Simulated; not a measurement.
# Ba3As4Li4, r2SCAN: a self-consistent calculation at fixed positions

Program: an electronic-structure code (development build), plane waves with its own PAW datasets. The cell matches entry 2008761 of the Crystallography Open Database, at 1.009 times its volume per atom.

## Input

Lengths are in Å, energies in eV and positions fractional. Keys for the starting density, mixing and convergence are left out.

```yaml
crystal:
  lattice:
    - [0.0, 7.195563, 0.0]
    - [4.717866, 0.0, 0.0]
    - [2.358933, 3.597781, -7.845556]
  atoms:
    - { symbol: Ba, position: [0.0, 0.0, 0.0] }
    - { symbol: Ba, position: [0.6315, 0.1315, 0.737] }
    - { symbol: Ba, position: [0.3685, 0.8685, 0.263] }
    - { symbol: As, position: [0.67334, 0.5, 0.0] }
    - { symbol: As, position: [0.32666, 0.5, 0.0] }
    - { symbol: As, position: [0.21219, 0.21219, 0.57562] }
    - { symbol: As, position: [0.78781, 0.78781, 0.42438] }
    - { symbol: Li, position: [0.6221, 0.3211, 0.3578] }
    - { symbol: Li, position: [0.0201, 0.3211, 0.3578] }
    - { symbol: Li, position: [0.3779, 0.6789, 0.6422] }
    - { symbol: Li, position: [0.9799, 0.6789, 0.6422] }
kpoints:
  mp_grid: { grid: [3, 4, 3], shift: [0.0, 0.0, 0.5] }
magnetization:
  spin_polarized: false
scf:
  occupations: { method: fermi_dirac }
  lower_state_search: "off"
hamiltonian:
  pseudopotentials: { kind: paw }
  xc: r2scan
basis:
  ecutwfc: 500
```

## Result

- Free energy: -38184.5012 eV per cell, -3471.3183 eV per atom (its zero depends on the PAW datasets)
- Energy extrapolated to zero smearing: -38184.4969 eV per cell
- Valence electrons: 102
- k-points at the start of the run: 14
- Spin: not polarised

Electrons near each atom are the smooth valence density's integral over a sphere (radii in Å: Ba 1.40, As 1.40, Li 1.40). The spheres may overlap, only waves up to 11 Å⁻¹ are summed, and the values aren't ionic charges.

| Atom | Electrons |
|---|---|
| Ba 1 | 7.37 |
| Ba 2 | 7.39 |
| Ba 3 | 7.39 |
| As 4 | 14.14 |
| As 5 | 14.14 |
| As 6 | 14.10 |
| As 7 | 14.10 |
| Li 8 | 2.62 |
| Li 9 | 2.62 |
| Li 10 | 2.62 |
| Li 11 | 2.62 |

Long-wave Fourier components of the smooth valence density, as the integral over the cell of the density times exp(-iG·r), in electrons:

| h k l | d, Å | Re | Im |
|---|---|---|---|
| 0 0 1 | 7.846 | 3.12 | 0.00 |
| 1 0 0 | 6.541 | -7.57 | 0.00 |
| 1 0 1 | 6.541 | -7.57 | 0.00 |
| 0 1 0 | 4.518 | -8.97 | 0.00 |
| 0 1 1 | 4.518 | -8.97 | 0.00 |
| 1 0 -1 | 4.231 | -15.8 | 0.00 |
| 1 0 2 | 4.231 | -15.8 | 0.00 |
| 1 1 1 | 3.945 | 27.1 | 0.00 |
| 1 -1 0 | 3.945 | 27.1 | 0.00 |
| 0 0 2 | 3.923 | 30.5 | 0.00 |
| 2 0 1 | 3.598 | 16.7 | 0.00 |
| 1 1 0 | 3.525 | -2.91 | 0.00 |
| 1 1 2 | 3.525 | -2.91 | 0.00 |
| 1 -1 1 | 3.525 | -2.91 | 0.00 |

This state isn't known to be the ground state.
